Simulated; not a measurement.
# Hf4CuSi4, r2SCAN: a self-consistent calculation at fixed positions

Program: an electronic-structure code (development build), plane waves with its own PAW datasets. The cell is strained, with displaced atoms. It was generated, and needn't be a real material.

## Input

Lengths are in Å, energies in eV and positions fractional. Keys for the starting density, mixing and convergence are left out.

```yaml
crystal:
  lattice:
    - [-0.14676, 3.796696, 0.087186]
    - [5.098752, -2.08806, -0.090944]
    - [-1.963941, 1.783555, -7.862792]
  atoms:
    - { symbol: Hf, position: [0.135298, 0.856328, 0.621879] }
    - { symbol: Hf, position: [0.864068, 0.192289, 0.388314] }
    - { symbol: Hf, position: [0.754561, 0.332072, 0.826855] }
    - { symbol: Hf, position: [0.34651, 0.663528, 0.133871] }
    - { symbol: Cu, position: [0.953778, 0.972973, 0.029851] }
    - { symbol: Si, position: [0.389568, 0.414652, 0.612983] }
    - { symbol: Si, position: [0.613379, 0.601872, 0.394237] }
    - { symbol: Si, position: [0.432021, 0.738897, 0.830128] }
    - { symbol: Si, position: [0.58448, 0.182068, 0.144462] }
kpoints:
  mp_grid: { grid: [5, 4, 3], shift: [0.0, 0.5, 0.5] }
magnetization:
  spin_polarized: false
scf:
  occupations: { method: fermi_dirac }
  lower_state_search: "off"
hamiltonian:
  pseudopotentials: { kind: paw }
  xc: r2scan
basis:
  ecutwfc: 500
```

## Result

- Free energy: -72123.2643 eV per cell, -8013.6960 eV per atom (its zero depends on the PAW datasets)
- Energy extrapolated to zero smearing: -72123.2106 eV per cell
- Valence electrons: 139
- k-points at the start of the run: 30
- Spin: not polarised

Electrons near each atom are the smooth valence density's integral over a sphere (radii in Å: Hf 1.40, Cu 1.40, Si 1.40). The spheres may overlap, only waves up to 11 Å⁻¹ are summed, and the values aren't ionic charges.

| Atom | Electrons |
|---|---|
| Hf 1 | 24.07 |
| Hf 2 | 24.12 |
| Hf 3 | 24.04 |
| Hf 4 | 24.08 |
| Cu 5 | 19.13 |
| Si 6 | 4.19 |
| Si 7 | 3.79 |
| Si 8 | 3.99 |
| Si 9 | 3.97 |

Long-wave Fourier components of the smooth valence density, as its integral over the cell times exp(-iG·r), in electrons:

| h k l | d, Å | Re | Im |
|---|---|---|---|
| 0 0 1 | 7.918 | 7.77 | 1.59 |
| 0 1 0 | 4.885 | 12.7 | -0.32 |
| 0 1 -1 | 4.653 | -12.0 | 10.2 |
| 0 0 2 | 3.959 | 4.64 | -9.97 |
| 0 1 1 | 3.793 | -3.42 | 7.77 |
| 1 -1 1 | 3.574 | 51.2 | 2.14 |
| 1 -1 0 | 3.512 | -20.5 | 9.22 |
| 0 1 -2 | 3.484 | -37.2 | 16.6 |
| 1 0 0 | 3.442 | 24.4 | 8.02 |
| 1 0 1 | 3.274 | -16.0 | 8.18 |
| 1 -1 2 | 3.051 | 12.2 | -9.44 |
| 1 0 -1 | 3.051 | -3.64 | -3.56 |
| 1 -1 -1 | 2.939 | -30.6 | 16.5 |
| 0 1 2 | 2.784 | 71.8 | -1.64 |

This state isn't known to be the ground state.
